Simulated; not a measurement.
# PdPtF6, r2SCAN +U with spin-orbit coupling: a self-consistent calculation at fixed positions

Program: an electronic-structure code (development build), plane waves with its own PAW datasets. The cell is strained, with displaced atoms. It was generated, and needn't be a real material.

## Input

Lengths are in Å, energies in eV and positions fractional. Keys for the starting density, mixing and convergence are left out.

```yaml
crystal:
  lattice:
    - [4.937902, -0.004392, 0.000399]
    - [-2.472755, 4.278113, -0.004955]
    - [0.002914, -2.855809, 4.689841]
  atoms:
    - { symbol: Pd, position: [0.997942, 0.99771, 0.995953], spin: 1, spin_axis: [0.00053, -0.5201, 0.85411] }
    - { symbol: Pt, position: [0.483567, 0.995811, 0.499584] }
    - { symbol: F, position: [0.268087, 0.158263, 0.730563] }
    - { symbol: F, position: [0.571646, 0.858235, 0.741322] }
    - { symbol: F, position: [0.884853, 0.449826, 0.732787] }
    - { symbol: F, position: [0.731828, 0.83762, 0.266875] }
    - { symbol: F, position: [0.447403, 0.175329, 0.272032] }
    - { symbol: F, position: [0.101748, 0.534725, 0.262046] }
kpoints:
  mp_grid: { grid: [5, 5, 4], shift: [0.5, 0.0, 0.0] }
magnetization:
  noncollinear: true
  spin_orbit: true
scf:
  occupations: { method: fermi_dirac, width: 0.0542 }
hamiltonian:
  pseudopotentials: { kind: paw_fr }
  xc: r2scan
  hubbard:
    projectors: all-electron-ortho-atomic
    sites: [{ species: Pd, l: d, u_eff: 0.71 }]
basis:
  ecutwfc: 500
```

## Result

- Free energy: -24342.8645 eV per cell, -3042.8581 eV per atom (its zero depends on the PAW datasets)
- Energy extrapolated to zero smearing: -24342.8645 eV per cell
- Valence electrons: 78
- k-points at the start of the run: 100
- Spin: spinor wavefunctions
- Total spin moment of the cell: about (0.0, -1.0, 1.7) μB

Electrons near each atom are the smooth valence density's integral over a sphere (radii in Å: Pd 1.40, Pt 1.40, F 0.96). The spheres may overlap, only waves up to 11 Å⁻¹ are summed, and the values aren't ionic charges. The spin moments are the program's own, under a smooth weight round each atom that overlaps its neighbours', so an atom can show some of a neighbour's spin and they needn't add up to the total.

| Atom | Electrons | Spin moment (x, y, z), μB |
|---|---|---|
| Pd 1 | 16.90 | 0.00, -0.73, 1.19 |
| Pt 2 | 18.16 | -0.01, -0.04, 0.07 |
| F 3 | 6.83 | 0.00, -0.06, 0.10 |
| F 4 | 6.79 | 0.00, -0.06, 0.09 |
| F 5 | 6.78 | 0.00, -0.06, 0.09 |
| F 6 | 6.75 | 0.00, -0.06, 0.10 |
| F 7 | 6.77 | 0.00, -0.06, 0.09 |
| F 8 | 6.80 | 0.00, -0.06, 0.09 |

Eigenvalues of the Hubbard occupation matrices (spin and orbital together):

- Pd 1 4d: 0.23 0.23 0.97 0.97 0.99 0.99 0.99 0.99 0.99 0.99

Long-wave Fourier components of the smooth valence density, as the integral over the cell of the density times exp(-iG·r), in electrons:

| h k l | d, Å | Re | Im |
|---|---|---|---|
| 0 0 1 | 4.687 | -3.28 | 0.33 |
| 0 1 -1 | 4.093 | -2.91 | -1.18 |
| 1 -1 0 | 4.093 | -3.20 | -1.16 |
| 1 0 0 | 4.087 | -2.45 | -0.06 |
| 1 -1 1 | 3.658 | 25.8 | 1.25 |
| 1 0 -1 | 3.653 | 25.7 | 1.22 |
| 0 1 0 | 3.650 | 26.5 | -0.63 |
| 0 1 -2 | 2.718 | 19.9 | 0.13 |
| 1 -1 -1 | 2.715 | 19.8 | 1.54 |
| 1 0 1 | 2.713 | 20.3 | 1.39 |
| 1 -2 1 | 2.471 | 4.74 | -0.08 |
| 2 -1 0 | 2.469 | 5.04 | 1.62 |
| 1 1 -1 | 2.467 | 3.23 | 1.13 |
| 1 -1 2 | 2.351 | 3.81 | -0.20 |

This state isn't known to be the ground state.
